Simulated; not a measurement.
# AlC15, r2SCAN: a self-consistent calculation at fixed positions

Program: an electronic-structure code (development build), plane waves with its own PAW datasets. The cell is a crystal's, with a point defect. It was generated, and needn't be a real material.

## Input

Lengths are in Å, energies in eV and positions fractional. Keys for the starting density, mixing and convergence are left out.

```yaml
crystal:
  lattice:
    - [0.0, 3.55357272, 3.55357272]
    - [3.55357272, 0.0, 3.55357272]
    - [3.55357272, 3.55357272, 0.0]
  atoms:
    - { symbol: Al, position: [0.0, 0.0, 0.0] }
    - { symbol: C, position: [0.0, 0.0, 0.5] }
    - { symbol: C, position: [0.0, 0.5, 0.0] }
    - { symbol: C, position: [0.0, 0.5, 0.5] }
    - { symbol: C, position: [0.5, 0.0, 0.0] }
    - { symbol: C, position: [0.5, 0.0, 0.5] }
    - { symbol: C, position: [0.5, 0.5, 0.0] }
    - { symbol: C, position: [0.5, 0.5, 0.5] }
    - { symbol: C, position: [0.127474442, 0.127474442, 0.127474442], spin: 0.25 }
    - { symbol: C, position: [0.127474442, 0.127474442, 0.617576674], spin: 0.25 }
    - { symbol: C, position: [0.127474442, 0.617576674, 0.127474442], spin: 0.25 }
    - { symbol: C, position: [0.125, 0.625, 0.625] }
    - { symbol: C, position: [0.617576674, 0.127474442, 0.127474442], spin: 0.25 }
    - { symbol: C, position: [0.625, 0.125, 0.625] }
    - { symbol: C, position: [0.625, 0.625, 0.125] }
    - { symbol: C, position: [0.625, 0.625, 0.625] }
kpoints:
  mp_grid: { grid: [5, 5, 5], shift: [0.0, 0.0, 0.0] }
magnetization:
  spin_polarized: true
scf:
  occupations: { method: fermi_dirac }
hamiltonian:
  pseudopotentials: { kind: paw }
  xc: r2scan
basis:
  ecutwfc: 500
```

## Result

- Free energy: -4300.6775 eV per cell, -268.7923 eV per atom (its zero depends on the PAW datasets)
- Energy extrapolated to zero smearing: -4300.6357 eV per cell
- Valence electrons: 63
- k-points at the start of the run: 10
- Spin: collinear, with every site's spin moment under 0.01 μB

Electrons near each atom are the smooth valence density's integral over a sphere (radii in Å: Al 1.40, C 1.06). The spheres may overlap, only waves up to 11 Å⁻¹ are summed, and the values aren't ionic charges.

| Atom | Electrons |
|---|---|
| Al 1 | 6.68 |
| C 2 | 4.76 |
| C 3 | 4.76 |
| C 4 | 4.76 |
| C 5 | 4.76 |
| C 6 | 4.76 |
| C 7 | 4.76 |
| C 8 | 4.74 |
| C 9 | 4.89 |
| C 10 | 4.89 |
| C 11 | 4.89 |
| C 12 | 4.75 |
| C 13 | 4.89 |
| C 14 | 4.75 |
| C 15 | 4.75 |
| C 16 | 4.75 |

Long-wave Fourier components of the smooth valence density, as its integral over the cell times exp(-iG·r), in electrons:

| h k l | d, Å | Re | Im |
|---|---|---|---|
| 0 0 1 | 4.103 | -1.53 | -0.31 |
| 0 1 0 | 4.103 | -1.53 | -0.31 |
| 1 0 0 | 4.103 | -1.53 | -0.31 |
| 1 1 1 | 4.103 | -1.53 | 0.31 |
| 0 1 1 | 3.554 | -1.83 | 0.00 |
| 1 0 1 | 3.554 | -1.83 | 0.00 |
| 1 1 0 | 3.554 | -1.83 | 0.00 |
| 0 1 -1 | 2.513 | -1.44 | 0.00 |
| 1 0 -1 | 2.513 | -1.44 | 0.00 |
| 1 1 2 | 2.513 | -1.44 | 0.00 |
| 1 2 1 | 2.513 | -1.44 | 0.00 |
| 1 -1 0 | 2.513 | -1.44 | 0.00 |
| 2 1 1 | 2.513 | -1.44 | 0.00 |
| 0 1 2 | 2.143 | -1.52 | -0.08 |

This state isn't known to be the ground state.
